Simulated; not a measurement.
# F6PtMn, r2SCAN: a self-consistent calculation at fixed positions

Program: an electronic-structure code (development build), plane waves with its own PAW datasets. The cell is strained, with displaced atoms. It was generated, and needn't be a real material.

## Input

Lengths are in Å, energies in eV and positions fractional. Keys for the starting density, mixing and convergence are left out.

```yaml
crystal:
  lattice:
    - [5.096777, -0.043424, 0.023673]
    - [-2.585995, 4.426723, -0.011248]
    - [0.047131, -2.936037, 4.809785]
  atoms:
    - { symbol: F, position: [0.259935, 0.892887, 0.728325] }
    - { symbol: F, position: [0.873867, 0.101855, 0.767794] }
    - { symbol: F, position: [0.608493, 0.438463, 0.754082] }
    - { symbol: F, position: [0.761794, 0.089842, 0.23169] }
    - { symbol: F, position: [0.158641, 0.904485, 0.245897] }
    - { symbol: F, position: [0.305982, 0.4987, 0.268561] }
    - { symbol: Pt, position: [0.96965, 0.964929, 0.956237] }
    - { symbol: Mn, position: [0.489177, 0.988017, 0.50957] }
kpoints:
  mp_grid: { grid: [4, 5, 4], shift: [0.0, 0.5, 0.0] }
magnetization:
  spin_polarized: true
scf:
  occupations: { method: fermi_dirac, width: 0.1036 }
hamiltonian:
  pseudopotentials: { kind: paw }
  xc: r2scan
basis:
  ecutwfc: 500
```

## Result

- Free energy: -21296.2820 eV per cell, -2662.0352 eV per atom (its zero depends on the PAW datasets)
- Energy extrapolated to zero smearing: -21296.2689 eV per cell
- Valence electrons: 75
- k-points at the start of the run: 42
- Spin: collinear
- Total spin moment of the cell: about 5.0 μB

Electrons near each atom are the smooth valence density's integral over a sphere (radii in Å: F 0.96, Pt 1.40, Mn 1.40). The spheres may overlap, only waves up to 11 Å⁻¹ are summed, and the values aren't ionic charges. The spin moments are the program's own, from other spheres that don't overlap.

| Atom | Electrons | Spin moment, μB |
|---|---|---|
| F 1 | 6.84 | 0.06 |
| F 2 | 6.95 | 0.03 |
| F 3 | 6.79 | 0.08 |
| F 4 | 6.76 | 0.04 |
| F 5 | 6.73 | 0.04 |
| F 6 | 6.75 | 0.05 |
| Pt 7 | 17.67 | 0.34 |
| Mn 8 | 15.32 | 3.34 |

Long-wave Fourier components of the smooth valence density, as its integral over the cell times exp(-iG·r), in electrons:

| h k l | d, Å | Re | Im |
|---|---|---|---|
| 0 0 1 | 4.810 | 1.46 | 4.42 |
| 1 -1 0 | 4.238 | 0.27 | 0.82 |
| 0 1 -1 | 4.212 | 0.41 | -3.40 |
| 1 0 0 | 4.200 | 2.08 | -1.10 |
| 1 -1 1 | 3.797 | 32.3 | 3.81 |
| 0 1 0 | 3.760 | 31.5 | 1.65 |
| 1 0 -1 | 3.730 | 31.2 | 5.54 |
| 1 0 1 | 2.796 | 13.3 | 4.68 |
| 0 1 -2 | 2.790 | 11.1 | 3.22 |
| 1 -1 -1 | 2.790 | 11.8 | -2.19 |
| 1 -2 1 | 2.563 | 3.67 | 1.50 |
| 2 -1 0 | 2.548 | 7.55 | 6.57 |
| 1 1 -1 | 2.526 | 7.13 | 0.31 |
| 1 -1 2 | 2.429 | -2.68 | 6.80 |

This state isn't known to be the ground state.
